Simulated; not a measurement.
# Zn, PBE: a self-consistent calculation at fixed positions

Program: an electronic-structure code (development build), plane waves with its own PAW datasets. The cell is a known structure type with other elements put in, then strained and with its atoms displaced. It was generated, and needn't be a real material.

## Input

Lengths are in Å, energies in eV and positions fractional. Keys for the starting density, mixing and convergence are left out.

```yaml
crystal:
  lattice:
    - [-0.007351, 1.914769, 1.906177]
    - [1.91142, 0.002262, 1.896564]
    - [1.903072, 1.896808, 0.01061]
  atoms:
    - { symbol: Zn, position: [0.025064, 0.007354, 0.011255] }
kpoints:
  mp_grid: { grid: [8, 8, 8], shift: [0.0, 0.5, 0.5] }
magnetization:
  spin_polarized: false
scf:
  occupations: { method: fermi_dirac }
  lower_state_search: "off"
hamiltonian:
  pseudopotentials: { kind: paw }
  xc: pbe
basis:
  ecutwfc: 420
```

## Result

- Free energy: -3318.9705 eV per cell, -3318.9705 eV per atom (its zero depends on the PAW datasets)
- Energy extrapolated to zero smearing: -3318.9647 eV per cell
- Valence electrons: 12
- k-points at the start of the run: 256
- Spin: not polarised

Electrons near each atom are the smooth valence density's integral over a sphere (radii in Å: Zn 1.40). The spheres may overlap, only waves up to 11 Å⁻¹ are summed, and the values aren't ionic charges.

| Atom | Electrons |
|---|---|
| Zn 1 | 11.53 |

Long-wave Fourier components of the smooth valence density, as its integral over the cell times exp(-iG·r), in electrons:

| h k l | d, Å | Re | Im |
|---|---|---|---|
| 1 0 0 | 2.212 | 6.78 | -1.08 |
| 1 1 1 | 2.200 | 6.59 | -1.85 |
| 0 1 0 | 2.197 | 6.82 | -0.32 |
| 0 0 1 | 2.184 | 6.78 | -0.48 |
| 0 1 1 | 1.911 | 6.06 | -0.71 |
| 1 0 1 | 1.905 | 5.92 | -1.38 |
| 1 1 0 | 1.896 | 5.93 | -1.22 |
| 1 -1 0 | 1.355 | 4.27 | -0.48 |
| 2 1 1 | 1.351 | 3.89 | -1.79 |
| 1 2 1 | 1.346 | 4.05 | -1.34 |
| 1 0 -1 | 1.345 | 4.24 | -0.37 |
| 1 1 2 | 1.343 | 4.00 | -1.44 |
| 0 1 -1 | 1.337 | 4.22 | 0.10 |
| 1 -1 -1 | 1.155 | 3.41 | -0.14 |

This state isn't known to be the ground state.
